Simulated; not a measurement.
# Ca2Br2F2, r2SCAN: a self-consistent calculation at fixed positions

Program: an electronic-structure code (development build), plane waves with its own PAW datasets. The cell is a known structure type with other elements put in, at an estimated volume. It was generated, and needn't be a real material.

## Input

Lengths are in Å, energies in eV and positions fractional. Keys for the starting density, mixing and convergence are left out.

```yaml
crystal:
  lattice:
    - [4.063618, 0.0, 0.0]
    - [0.0, 4.063618, 0.0]
    - [0.0, 0.0, 7.114985]
  atoms:
    - { symbol: Ca, position: [0.25, 0.25, 0.1962] }
    - { symbol: Ca, position: [0.75, 0.75, 0.8038] }
    - { symbol: Br, position: [0.25, 0.25, 0.6432] }
    - { symbol: Br, position: [0.75, 0.75, 0.3568] }
    - { symbol: F, position: [0.75, 0.25, 0.0] }
    - { symbol: F, position: [0.25, 0.75, 0.0] }
kpoints:
  mp_grid: { grid: [5, 5, 3], shift: [0.5, 0.5, 0.0] }
magnetization:
  spin_polarized: false
scf:
  occupations: { method: fermi_dirac }
  lower_state_search: "off"
hamiltonian:
  pseudopotentials: { kind: paw }
  xc: r2scan
basis:
  ecutwfc: 500
```

## Result

- Free energy: -10862.2911 eV per cell, -1810.3819 eV per atom (its zero depends on the PAW datasets)
- Energy extrapolated to zero smearing: -10862.2911 eV per cell
- Valence electrons: 48
- k-points at the start of the run: 12
- Spin: not polarised

Electrons near each atom are the smooth valence density's integral over a sphere (radii in Å: Ca 1.40, Br 1.40, F 0.96). The spheres may overlap, only waves up to 11 Å⁻¹ are summed, and the values aren't ionic charges.

| Atom | Electrons |
|---|---|
| Ca 1 | 8.31 |
| Ca 2 | 8.31 |
| Br 3 | 6.18 |
| Br 4 | 6.18 |
| F 5 | 6.74 |
| F 6 | 6.74 |

Long-wave Fourier components of the smooth valence density, as its integral over the cell times exp(-iG·r), in electrons:

| h k l | d, Å | Re | Im |
|---|---|---|---|
| 0 0 1 | 7.115 | 11.8 | 0.00 |
| 0 0 2 | 3.558 | 0.41 | 0.00 |
| 0 1 1 | 3.529 | -5.93 | 0.00 |
| 0 1 -1 | 3.529 | 5.93 | 0.00 |
| 1 0 1 | 3.529 | -5.93 | 0.00 |
| 1 0 -1 | 3.529 | 5.93 | 0.00 |
| 1 1 0 | 2.873 | -5.25 | 0.00 |
| 1 -1 0 | 2.873 | 5.25 | 0.00 |
| 0 1 2 | 2.677 | -10.8 | 0.00 |
| 0 1 -2 | 2.677 | 10.8 | 0.00 |
| 1 0 2 | 2.677 | -10.8 | 0.00 |
| 1 0 -2 | 2.677 | 10.8 | 0.00 |
| 1 1 1 | 2.664 | 9.80 | 0.00 |
| 1 1 -1 | 2.664 | 9.80 | 0.00 |

This state isn't known to be the ground state.
